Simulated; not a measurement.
# Li4Pb2Zr, PBE: a self-consistent calculation at fixed positions

Program: an electronic-structure code (development build), plane waves with its own PAW datasets. The cell is a known structure type with other elements put in, then strained and with its atoms displaced. It was generated, and needn't be a real material.

## Input

Lengths are in Å, energies in eV and positions fractional. Keys for the starting density, mixing and convergence are left out.

```yaml
crystal:
  lattice:
    - [5.199677, -0.031194, -0.119316]
    - [-2.626854, 4.518157, 0.012973]
    - [-2.762014, 1.447248, 6.868145]
  atoms:
    - { symbol: Li, position: [0.789252, 0.191261, 0.378485] }
    - { symbol: Li, position: [0.228692, 0.770756, 0.656203] }
    - { symbol: Li, position: [0.969364, 0.108329, 0.790615] }
    - { symbol: Li, position: [0.087076, 0.957134, 0.221287] }
    - { symbol: Pb, position: [0.665041, 0.379962, 0.908357] }
    - { symbol: Pb, position: [0.373463, 0.680746, 0.118212] }
    - { symbol: Zr, position: [0.494192, 0.446448, 0.513898] }
kpoints:
  mp_grid: { grid: [4, 4, 3], shift: [0.5, 0.5, 0.5] }
magnetization:
  spin_polarized: false
scf:
  occupations: { method: gaussian, width: 0.0167 }
  lower_state_search: "off"
hamiltonian:
  pseudopotentials: { kind: paw }
  xc: pbe
basis:
  ecutwfc: 420
```

## Result

- Free energy: -28814.2648 eV per cell, -4116.3235 eV per atom (its zero depends on the PAW datasets)
- Energy extrapolated to zero smearing: -28814.2644 eV per cell
- Valence electrons: 52
- k-points at the start of the run: 24
- Spin: not polarised

Electrons near each atom are the smooth valence density's integral over a sphere (radii in Å: Li 1.40, Pb 1.40, Zr 1.40). The spheres may overlap, only waves up to 11 Å⁻¹ are summed, and the values aren't ionic charges.

| Atom | Electrons |
|---|---|
| Li 1 | 2.58 |
| Li 2 | 2.57 |
| Li 3 | 2.53 |
| Li 4 | 2.52 |
| Pb 5 | 12.14 |
| Pb 6 | 12.13 |
| Zr 7 | 9.99 |

Long-wave Fourier components of the smooth valence density, as its integral over the cell times exp(-iG·r), in electrons:

| h k l | d, Å | Re | Im |
|---|---|---|---|
| 0 0 1 | 6.818 | 6.67 | -0.38 |
| 1 -1 -1 | 4.445 | -19.6 | -0.62 |
| 0 1 0 | 4.416 | -14.6 | -1.15 |
| 1 0 0 | 4.327 | -15.5 | 0.41 |
| 1 0 -1 | 4.177 | 6.53 | 0.43 |
| 1 -1 0 | 4.094 | 0.89 | -1.93 |
| 0 1 1 | 4.089 | 6.97 | 1.03 |
| 1 -1 -2 | 3.439 | -8.79 | -4.85 |
| 0 1 -1 | 3.414 | -8.94 | 5.19 |
| 0 0 2 | 3.409 | 6.42 | -1.45 |
| 1 0 1 | 3.288 | -7.38 | 2.64 |
| 1 0 -2 | 3.097 | 4.43 | 0.01 |
| 0 1 2 | 2.996 | 4.28 | -3.89 |
| 1 -1 1 | 2.991 | 1.00 | 1.16 |

This state isn't known to be the ground state.
